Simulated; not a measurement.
# Se4Y4F4, PBE with spin-orbit coupling: a self-consistent calculation at fixed positions

Program: an electronic-structure code (development build), plane waves with its own PAW datasets. The cell is strained, with displaced atoms. It was generated, and needn't be a real material.

## Input

Lengths are in Å, energies in eV and positions fractional. Keys for the starting density, mixing and convergence are left out.

```yaml
crystal:
  lattice:
    - [9.987604, 0.015272, 0.042749]
    - [0.009728, 6.341313, 0.020183]
    - [0.017596, 0.013042, 4.088872]
  atoms:
    - { symbol: Se, position: [0.412101, 0.283453, 0.235951] }
    - { symbol: Se, position: [0.574379, 0.744872, 0.763532] }
    - { symbol: Se, position: [0.937741, 0.26547, 0.277282] }
    - { symbol: Se, position: [0.08962, 0.726022, 0.768045] }
    - { symbol: "Y", position: [0.168221, 0.024936, 0.24893] }
    - { symbol: "Y", position: [0.82986, 0.948502, 0.74676] }
    - { symbol: "Y", position: [0.662308, 0.457429, 0.247264] }
    - { symbol: "Y", position: [0.334508, 0.515123, 0.760236] }
    - { symbol: F, position: [0.468252, 0.130107, 0.730064] }
    - { symbol: F, position: [0.543563, 0.881326, 0.272838] }
    - { symbol: F, position: [0.951065, 0.406612, 0.760256] }
    - { symbol: F, position: [0.039923, 0.59709, 0.246781] }
kpoints:
  mp_grid: { grid: [2, 3, 5], shift: [0.5, 0.5, 0.5] }
magnetization:
  noncollinear: true
  spin_orbit: true
scf:
  occupations: { method: fermi_dirac, width: 0.021 }
hamiltonian:
  pseudopotentials: { kind: paw_fr }
  xc: pbe
basis:
  ecutwfc: 420
```

## Result

- Free energy: -40510.7252 eV per cell, -3375.8938 eV per atom (its zero depends on the PAW datasets)
- Energy extrapolated to zero smearing: -40510.7252 eV per cell
- Valence electrons: 136
- k-points at the start of the run: 15
- Spin: spinor wavefunctions, with every site's spin moment under 0.01 μB

Electrons near each atom are the smooth valence density's integral over a sphere (radii in Å: Se 1.40, Y 1.40, F 0.96). The spheres may overlap, only waves up to 11 Å⁻¹ are summed, and the values aren't ionic charges.

| Atom | Electrons |
|---|---|
| Se 1 | 15.27 |
| Se 2 | 15.10 |
| Se 3 | 15.02 |
| Se 4 | 15.10 |
| Y 5 | 8.81 |
| Y 6 | 8.73 |
| Y 7 | 8.82 |
| Y 8 | 8.99 |
| F 9 | 6.65 |
| F 10 | 6.65 |
| F 11 | 6.67 |
| F 12 | 6.68 |

Long-wave Fourier components of the smooth valence density, as its integral over the cell times exp(-iG·r), in electrons:

| h k l | d, Å | Re | Im |
|---|---|---|---|
| 1 0 0 | 9.987 | -0.37 | -2.71 |
| 0 1 0 | 6.341 | -8.85 | -0.05 |
| 1 1 0 | 5.361 | -5.08 | 2.08 |
| 1 -1 0 | 5.346 | -1.50 | 2.13 |
| 2 0 0 | 4.994 | 37.0 | -1.97 |
| 0 0 1 | 4.089 | 0.82 | 0.11 |
| 2 1 0 | 3.929 | 39.9 | -4.95 |
| 2 -1 0 | 3.917 | -48.8 | -0.77 |
| 1 0 1 | 3.795 | -2.44 | -3.67 |
| 1 0 -1 | 3.773 | 0.60 | -0.50 |
| 0 1 1 | 3.446 | -39.4 | 3.71 |
| 0 1 -1 | 3.426 | 34.5 | 2.48 |
| 3 0 0 | 3.329 | 1.10 | 0.80 |
| 1 1 1 | 3.267 | -16.1 | 2.04 |

This state isn't known to be the ground state.
